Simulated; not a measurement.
# As4Cs2Ag, r2SCAN: a self-consistent calculation at fixed positions

Program: an electronic-structure code (development build), plane waves with its own PAW datasets. The cell is a known structure type with other elements put in, then strained and with its atoms displaced. It was generated, and needn't be a real material.

## Input

Lengths are in Å, energies in eV and positions fractional. Keys for the starting density, mixing and convergence are left out.

```yaml
crystal:
  lattice:
    - [-0.06194, 5.090597, 0.14149]
    - [5.07099, -0.06194, 0.040855]
    - [2.44124, 2.295159, -7.780859]
  atoms:
    - { symbol: As, position: [0.12197, 0.173898, 0.701779] }
    - { symbol: As, position: [0.843045, 0.862021, 0.315407] }
    - { symbol: Cs, position: [0.368792, 0.363795, 0.281971] }
    - { symbol: Cs, position: [0.611808, 0.59172, 0.717468] }
    - { symbol: As, position: [0.490479, 0.994862, 0.99257] }
    - { symbol: As, position: [0.969296, 0.507919, 0.973969] }
    - { symbol: Ag, position: [0.994588, 0.00971, 0.000741] }
kpoints:
  mp_grid: { grid: [4, 4, 3], shift: [0.0, 0.5, 0.5] }
magnetization:
  spin_polarized: false
scf:
  occupations: { method: fermi_dirac }
  lower_state_search: "off"
hamiltonian:
  pseudopotentials: { kind: paw }
  xc: r2scan
basis:
  ecutwfc: 500
```

## Result

- Free energy: -38430.7384 eV per cell, -5490.1055 eV per atom (its zero depends on the PAW datasets)
- Energy extrapolated to zero smearing: -38430.6661 eV per cell
- Valence electrons: 97
- k-points at the start of the run: 24
- Spin: not polarised

Electrons near each atom are the smooth valence density's integral over a sphere (radii in Å: As 1.40, Cs 1.40, Ag 1.40). The spheres may overlap, only waves up to 11 Å⁻¹ are summed, and the values aren't ionic charges.

| Atom | Electrons |
|---|---|
| As 1 | 13.92 |
| As 2 | 13.84 |
| Cs 3 | 6.74 |
| Cs 4 | 6.77 |
| As 5 | 13.86 |
| As 6 | 13.87 |
| Ag 7 | 18.50 |

Long-wave Fourier components of the smooth valence density, as its integral over the cell times exp(-iG·r), in electrons:

| h k l | d, Å | Re | Im |
|---|---|---|---|
| 0 0 1 | 7.862 | 32.7 | 3.35 |
| 1 0 0 | 4.918 | 23.6 | 3.52 |
| 0 1 0 | 4.849 | 21.4 | -2.71 |
| 0 1 1 | 4.801 | 24.9 | -4.72 |
| 1 0 1 | 4.760 | 21.6 | 3.79 |
| 0 0 2 | 3.931 | 11.2 | 6.57 |
| 1 0 -1 | 3.756 | 0.15 | -2.35 |
| 0 1 -1 | 3.675 | -0.92 | 3.63 |
| 1 -1 0 | 3.635 | 22.0 | 2.66 |
| 0 1 2 | 3.613 | 1.00 | 3.18 |
| 1 0 2 | 3.551 | -1.84 | 4.60 |
| 1 1 1 | 3.545 | 22.0 | -5.06 |
| 1 -1 -1 | 3.335 | -14.8 | -0.64 |
| 1 1 0 | 3.296 | -13.0 | -2.70 |

This state isn't known to be the ground state.
